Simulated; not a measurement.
# Mn2Sn2Ir2Zr2Cl2, PBE: a self-consistent calculation at fixed positions

Program: an electronic-structure code (development build), plane waves with its own PAW datasets. The cell is a stack of two films. It was generated, and needn't be a real material.

## Input

Lengths are in Å, energies in eV and positions fractional. Keys for the starting density, mixing and convergence are left out.

```yaml
crystal:
  lattice:
    - [3.906109, 0.000122, -0.004954]
    - [-1.953158, -3.361633, 0.000752]
    - [-0.020702, 0.008324, 16.296997]
  atoms:
    - { symbol: Mn, position: [0.067286, 0.37251, 0.069541] }
    - { symbol: Mn, position: [0.417068, 0.043373, 0.355141] }
    - { symbol: Sn, position: [0.395098, 0.018104, 0.142463] }
    - { symbol: Sn, position: [0.748583, 0.705122, 0.42068] }
    - { symbol: Ir, position: [0.75423, 0.702278, 0.211355] }
    - { symbol: Ir, position: [0.061081, 0.355867, 0.491957] }
    - { symbol: Zr, position: [0.192333, 0.782843, 0.843319] }
    - { symbol: Zr, position: [0.533083, 0.436694, 0.735458] }
    - { symbol: Cl, position: [0.863226, 0.104879, 0.648857] }
    - { symbol: Cl, position: [0.849143, 0.111385, 0.922861] }
kpoints:
  mp_grid: { grid: [5, 5, 2], shift: [0.0, 0.0, 0.5] }
magnetization:
  spin_polarized: false
scf:
  occupations: { method: fermi_dirac }
  lower_state_search: "off"
hamiltonian:
  pseudopotentials: { kind: paw }
  xc: pbe
basis:
  ecutwfc: 420
```

## Result

- Free energy: -54236.5465 eV per cell, -5423.6546 eV per atom (its zero depends on the PAW datasets)
- Energy extrapolated to zero smearing: -54236.2298 eV per cell
- Valence electrons: 130
- k-points at the start of the run: 25
- Spin: not polarised

Electrons near each atom are the smooth valence density's integral over a sphere (radii in Å: Mn 1.40, Sn 1.40, Ir 1.40, Zr 1.40, Cl 1.28). The spheres may overlap, only waves up to 11 Å⁻¹ are summed, and the values aren't ionic charges.

| Atom | Electrons |
|---|---|
| Mn 1 | 14.32 |
| Mn 2 | 14.33 |
| Sn 3 | 12.81 |
| Sn 4 | 12.82 |
| Ir 5 | 15.93 |
| Ir 6 | 15.94 |
| Zr 7 | 10.17 |
| Zr 8 | 10.10 |
| Cl 9 | 6.27 |
| Cl 10 | 6.32 |

Long-wave Fourier components of the smooth valence density, as its integral over the cell times exp(-iG·r), in electrons:

| h k l | d, Å | Re | Im |
|---|---|---|---|
| 0 0 1 | 16.297 | -4.42 | -22.2 |
| 0 0 2 | 8.149 | -1.56 | 2.48 |
| 0 0 3 | 5.432 | -20.3 | -26.2 |
| 0 0 4 | 4.074 | -10.4 | 12.9 |
| 1 -1 0 | 3.377 | -2.21 | 1.48 |
| 1 0 0 | 3.377 | 4.69 | 1.73 |
| 0 1 0 | 3.362 | 0.75 | -2.56 |
| 1 0 -1 | 3.309 | -1.08 | -14.1 |
| 1 -1 -1 | 3.308 | 0.40 | 1.17 |
| 1 -1 1 | 3.306 | -17.3 | 0.08 |
| 1 0 1 | 3.305 | 6.98 | -1.02 |
| 0 1 -1 | 3.293 | -5.22 | 8.85 |
| 0 1 1 | 3.292 | 9.60 | -7.64 |
| 0 0 5 | 3.259 | -4.17 | -3.25 |

This state isn't known to be the ground state.
